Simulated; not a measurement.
# Ni4I8, PBE: a self-consistent calculation at fixed positions

Program: an electronic-structure code (development build), plane waves with its own PAW datasets. The cell is strained, with displaced atoms. It was generated, and needn't be a real material.

## Input

Lengths are in Å, energies in eV and positions fractional. Keys for the starting density, mixing and convergence are left out.

```yaml
crystal:
  lattice:
    - [5.927995, 3.487039, 0.033582]
    - [-3.854166, 6.80463, 0.017991]
    - [-1.930889, 1.149357, 6.651066]
  atoms:
    - { symbol: Ni, position: [0.010155, 0.001727, 0.003522] }
    - { symbol: Ni, position: [0.005276, 0.503911, 0.001977] }
    - { symbol: Ni, position: [0.499097, 0.241664, 0.998397] }
    - { symbol: Ni, position: [0.502629, 0.753724, 0.987471] }
    - { symbol: I, position: [0.120892, 0.314618, 0.749808] }
    - { symbol: I, position: [0.124542, 0.812153, 0.744367] }
    - { symbol: I, position: [0.634122, 0.050336, 0.745716] }
    - { symbol: I, position: [0.608004, 0.568429, 0.755128] }
    - { symbol: I, position: [0.372909, 0.430926, 0.252784] }
    - { symbol: I, position: [0.362223, 0.9392, 0.255772] }
    - { symbol: I, position: [0.878604, 0.17954, 0.255982] }
    - { symbol: I, position: [0.876323, 0.688214, 0.250168] }
kpoints:
  mp_grid: { grid: [3, 3, 3], shift: [0.5, 0.5, 0.0] }
magnetization:
  spin_polarized: false
scf:
  occupations: { method: fermi_dirac }
  lower_state_search: "off"
hamiltonian:
  pseudopotentials: { kind: paw }
  xc: pbe
basis:
  ecutwfc: 420
```

## Result

- Free energy: -83461.6692 eV per cell, -6955.1391 eV per atom (its zero depends on the PAW datasets)
- Energy extrapolated to zero smearing: -83461.3323 eV per cell
- Valence electrons: 208
- k-points at the start of the run: 14
- Spin: not polarised

Electrons near each atom are the smooth valence density's integral over a sphere (radii in Å: Ni 1.38, I 1.40). The spheres may overlap, only waves up to 11 Å⁻¹ are summed, and the values aren't ionic charges.

| Atom | Electrons |
|---|---|
| Ni 1 | 17.20 |
| Ni 2 | 17.15 |
| Ni 3 | 17.13 |
| Ni 4 | 17.19 |
| I 5 | 15.02 |
| I 6 | 15.02 |
| I 7 | 15.02 |
| I 8 | 15.04 |
| I 9 | 15.01 |
| I 10 | 15.02 |
| I 11 | 15.01 |
| I 12 | 15.01 |

Long-wave Fourier components of the smooth valence density, as its integral over the cell times exp(-iG·r), in electrons:

| h k l | d, Å | Re | Im |
|---|---|---|---|
| 0 1 0 | 7.493 | 2.79 | 1.57 |
| 1 0 0 | 6.788 | 1.17 | -3.05 |
| 0 0 1 | 6.652 | 65.4 | 0.89 |
| 0 1 1 | 5.878 | -3.34 | -0.29 |
| 1 1 0 | 5.191 | -0.52 | 0.38 |
| 1 0 -1 | 5.185 | 0.62 | 2.54 |
| 1 -1 0 | 4.884 | 1.63 | 1.84 |
| 1 -1 -1 | 4.665 | 6.24 | -0.14 |
| 1 0 1 | 4.410 | -1.22 | -4.04 |
| 0 1 -1 | 4.390 | 2.71 | 1.07 |
| 1 1 1 | 4.251 | -0.67 | -0.66 |
| 1 1 -1 | 3.951 | -3.17 | -0.69 |
| 0 2 1 | 3.756 | -0.99 | -3.78 |
| 0 2 0 | 3.747 | 1.06 | -1.21 |

This state isn't known to be the ground state.
